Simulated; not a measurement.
# Al2O2Cl2, PBE: a self-consistent calculation at fixed positions

Program: an electronic-structure code (development build), plane waves with its own PAW datasets. The cell is strained, with displaced atoms. It was generated, and needn't be a real material.

## Input

Lengths are in Å, energies in eV and positions fractional. Keys for the starting density, mixing and convergence are left out.

```yaml
crystal:
  lattice:
    - [3.615372, 0.050716, 0.024257]
    - [0.050575, 3.676021, 0.046]
    - [0.051395, 0.097734, 7.532836]
  atoms:
    - { symbol: Al, position: [0.032213, 0.500251, 0.066268] }
    - { symbol: Al, position: [0.492007, 0.012095, 0.921867] }
    - { symbol: O, position: [0.978859, 0.035998, 0.917511] }
    - { symbol: O, position: [0.533772, 0.502448, 0.021239] }
    - { symbol: Cl, position: [0.00919, 0.988762, 0.28697] }
    - { symbol: Cl, position: [0.470894, 0.489935, 0.688725] }
kpoints:
  mp_grid: { grid: [5, 5, 3], shift: [0.5, 0.0, 0.5] }
magnetization:
  spin_polarized: false
scf:
  occupations: { method: gaussian, width: 0.0118 }
  lower_state_search: "off"
hamiltonian:
  pseudopotentials: { kind: paw }
  xc: pbe
basis:
  ecutwfc: 420
```

## Result

- Free energy: -4375.4114 eV per cell, -729.2352 eV per atom (its zero depends on the PAW datasets)
- Energy extrapolated to zero smearing: -4375.4114 eV per cell
- Valence electrons: 32
- k-points at the start of the run: 38
- Spin: not polarised

Electrons near each atom are the smooth valence density's integral over a sphere (radii in Å: Al 1.40, O 0.95, Cl 1.28). The spheres may overlap, only waves up to 11 Å⁻¹ are summed, and the values aren't ionic charges.

| Atom | Electrons |
|---|---|
| Al 1 | 2.95 |
| Al 2 | 3.34 |
| O 3 | 5.84 |
| O 4 | 5.89 |
| Cl 5 | 6.21 |
| Cl 6 | 6.25 |

Long-wave Fourier components of the smooth valence density, as its integral over the cell times exp(-iG·r), in electrons:

| h k l | d, Å | Re | Im |
|---|---|---|---|
| 0 0 1 | 7.530 | 10.7 | 2.07 |
| 0 0 2 | 3.765 | 1.08 | 1.86 |
| 0 1 0 | 3.674 | -0.16 | -1.11 |
| 1 0 0 | 3.614 | 0.09 | 0.46 |
| 0 1 1 | 3.335 | 1.03 | -5.11 |
| 1 0 1 | 3.275 | 0.34 | -3.18 |
| 0 1 -1 | 3.270 | -1.16 | 3.23 |
| 1 0 -1 | 3.242 | -0.14 | 6.56 |
| 0 1 2 | 2.663 | -1.83 | 7.70 |
| 1 0 2 | 2.624 | -2.78 | 8.84 |
| 1 1 0 | 2.613 | 13.4 | -0.54 |
| 0 1 -2 | 2.597 | -3.03 | -8.36 |
| 1 0 -2 | 2.591 | -1.72 | -5.55 |
| 1 -1 0 | 2.542 | 12.8 | 0.60 |

This state isn't known to be the ground state.
